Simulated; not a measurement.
# Y4Ge8Rh8, PBE: a self-consistent calculation at fixed positions

Program: an electronic-structure code (development build), plane waves with its own PAW datasets. The cell is a slab in vacuum. It was generated, and needn't be a real material.

## Input

Lengths are in Å, energies in eV and positions fractional. Keys for the starting density, mixing and convergence are left out.

```yaml
crystal:
  lattice:
    - [4.201813, 0.0, 0.0]
    - [2.292396, -5.339792, 0.0]
    - [0.0, 0.0, 22.675126]
  atoms:
    - { symbol: "Y", position: [0.856845, 0.22876, 0.149004] }
    - { symbol: "Y", position: [0.790521, 0.466912, 0.313] }
    - { symbol: "Y", position: [0.822912, 0.68104, 0.491176] }
    - { symbol: "Y", position: [0.668122, 0.975241, 0.658013] }
    - { symbol: Ge, position: [0.324593, 0.303434, 0.050798] }
    - { symbol: Ge, position: [0.351737, 0.597371, 0.208782] }
    - { symbol: Ge, position: [0.196968, 0.826354, 0.376876] }
    - { symbol: Ge, position: [0.139194, 0.002324, 0.545316] }
    - { symbol: Ge, position: [0.55455, 0.898089, 0.096828] }
    - { symbol: Ge, position: [0.469342, 0.169438, 0.257024] }
    - { symbol: Ge, position: [0.448777, 0.388741, 0.423429] }
    - { symbol: Ge, position: [0.34019, 0.628719, 0.594952] }
    - { symbol: Rh, position: [0.720509, 0.51373, 0.023398] }
    - { symbol: Rh, position: [0.642413, 0.788761, 0.193158] }
    - { symbol: Rh, position: [0.590774, 0.00585, 0.358348] }
    - { symbol: Rh, position: [0.466617, 0.33872, 0.528776] }
    - { symbol: Rh, position: [0.219539, 0.675812, 0.105198] }
    - { symbol: Rh, position: [0.134581, 0.880768, 0.273894] }
    - { symbol: Rh, position: [0.084921, 0.114094, 0.437463] }
    - { symbol: Rh, position: [0.986875, 0.398912, 0.614396] }
kpoints:
  mp_grid: { grid: [5, 4, 1], shift: [0.0, 0.5, 0.0] }
magnetization:
  spin_polarized: false
scf:
  occupations: { method: fermi_dirac, width: 0.0535 }
  lower_state_search: "off"
hamiltonian:
  pseudopotentials: { kind: paw }
  xc: pbe
basis:
  ecutwfc: 420
```

## Result

- Free energy: -100982.7971 eV per cell, -5049.1399 eV per atom (its zero depends on the PAW datasets)
- Energy extrapolated to zero smearing: -100982.7364 eV per cell
- Valence electrons: 292
- k-points at the start of the run: 10
- Spin: not polarised

Electrons near each atom are the smooth valence density's integral over a sphere (radii in Å: Y 1.40, Ge 1.40, Rh 1.40). The spheres may overlap, only waves up to 11 Å⁻¹ are summed, and the values aren't ionic charges.

| Atom | Electrons |
|---|---|
| Y 1 | 8.94 |
| Y 2 | 8.89 |
| Y 3 | 8.92 |
| Y 4 | 8.71 |
| Ge 5 | 13.25 |
| Ge 6 | 14.51 |
| Ge 7 | 14.08 |
| Ge 8 | 13.20 |
| Ge 9 | 13.58 |
| Ge 10 | 13.29 |
| Ge 11 | 13.30 |
| Ge 12 | 13.66 |
| Rh 13 | 16.17 |
| Rh 14 | 16.97 |
| Rh 15 | 16.57 |
| Rh 16 | 16.56 |
| Rh 17 | 16.57 |
| Rh 18 | 16.71 |
| Rh 19 | 16.69 |
| Rh 20 | 16.27 |

Long-wave Fourier components of the smooth valence density, as its integral over the cell times exp(-iG·r), in electrons:

| h k l | d, Å | Re | Im |
|---|---|---|---|
| 0 0 1 | 22.675 | -56.1 | -105 |
| 0 0 2 | 11.338 | 28.1 | -53.3 |
| 0 0 3 | 7.558 | 2.35 | -0.22 |
| 0 0 4 | 5.669 | -15.7 | -28.5 |
| 0 1 0 | 5.340 | -1.64 | 9.74 |
| 0 1 1 | 5.198 | 3.03 | -0.71 |
| 0 1 -1 | 5.198 | -40.6 | 39.9 |
| 0 1 2 | 4.831 | -12.4 | 3.36 |
| 0 1 -2 | 4.831 | -42.6 | -57.5 |
| 0 0 5 | 4.535 | 21.0 | -21.8 |
| 0 1 3 | 4.361 | -3.84 | -16.0 |
| 0 1 -3 | 4.361 | 5.43 | 1.79 |
| 1 1 0 | 3.957 | 15.2 | 0.20 |
| 1 1 1 | 3.898 | -14.9 | -16.2 |

This state isn't known to be the ground state.
